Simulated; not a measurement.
# CsP3Zn4, a composed functional: a self-consistent calculation at fixed positions

Program: an electronic-structure code (development build), plane waves with its own PAW datasets. The cell is strained, with displaced atoms. It was generated, and needn't be a real material.

## Input

Lengths are in Å, energies in eV and positions fractional. Keys for the starting density, mixing and convergence are left out.

```yaml
crystal:
  lattice:
    - [4.115491, -0.030983, -0.079671]
    - [-0.030983, 4.119197, 0.044316]
    - [-0.201506, 0.112085, 10.778405]
  atoms:
    - { symbol: Cs, position: [0.001135, 0.995489, 0.502341] }
    - { symbol: P, position: [0.477935, 0.44956, 0.284381] }
    - { symbol: P, position: [0.495538, 0.474944, 0.721569] }
    - { symbol: P, position: [0.98798, 0.026328, 0.998702] }
    - { symbol: Zn, position: [0.026288, 0.485717, 0.15809] }
    - { symbol: Zn, position: [0.49474, 0.989135, 0.155819] }
    - { symbol: Zn, position: [0.01029, 0.486998, 0.853199] }
    - { symbol: Zn, position: [0.537617, 1.1e-05, 0.83972] }
kpoints:
  mp_grid: { grid: [5, 5, 2], shift: [0.5, 0.5, 0.5] }
magnetization:
  spin_polarized: false
scf:
  occupations: { method: fermi_dirac }
  lower_state_search: "off"
hamiltonian:
  pseudopotentials: { kind: paw }
  xc: { exchange: r2scan, correlation: pbesol }
basis:
  ecutwfc: 500
```

## Result

- Free energy: -21306.5651 eV per cell, -2663.3206 eV per atom (its zero depends on the PAW datasets)
- Energy extrapolated to zero smearing: -21306.5650 eV per cell
- Valence electrons: 72
- k-points at the start of the run: 25
- Spin: not polarised

Electrons near each atom are the smooth valence density's integral over a sphere (radii in Å: Cs 1.40, P 1.39, Zn 1.40). The spheres may overlap, only waves up to 11 Å⁻¹ are summed, and the values aren't ionic charges.

| Atom | Electrons |
|---|---|
| Cs 1 | 6.72 |
| P 2 | 4.57 |
| P 3 | 4.57 |
| P 4 | 4.60 |
| Zn 5 | 11.23 |
| Zn 6 | 11.19 |
| Zn 7 | 11.23 |
| Zn 8 | 11.27 |

Long-wave Fourier components of the smooth valence density, as its integral over the cell times exp(-iG·r), in electrons:

| h k l | d, Å | Re | Im |
|---|---|---|---|
| 0 0 1 | 10.771 | 20.7 | -0.10 |
| 0 0 2 | 5.385 | -12.7 | 0.41 |
| 0 1 0 | 4.118 | 1.83 | -2.82 |
| 1 0 0 | 4.113 | 1.78 | -0.59 |
| 1 0 -1 | 3.892 | 3.31 | 0.32 |
| 0 1 1 | 3.873 | -1.12 | -0.42 |
| 0 1 -1 | 3.820 | -1.14 | -1.39 |
| 1 0 1 | 3.795 | -3.20 | -0.03 |
| 0 0 3 | 3.590 | -34.3 | 1.22 |
| 1 0 -2 | 3.330 | 13.9 | -0.27 |
| 0 1 2 | 3.304 | 9.24 | 0.18 |
| 0 1 -2 | 3.239 | 7.48 | 1.75 |
| 1 0 2 | 3.211 | 7.60 | 1.18 |
| 1 -1 0 | 2.931 | -24.7 | 5.37 |

This state isn't known to be the ground state.
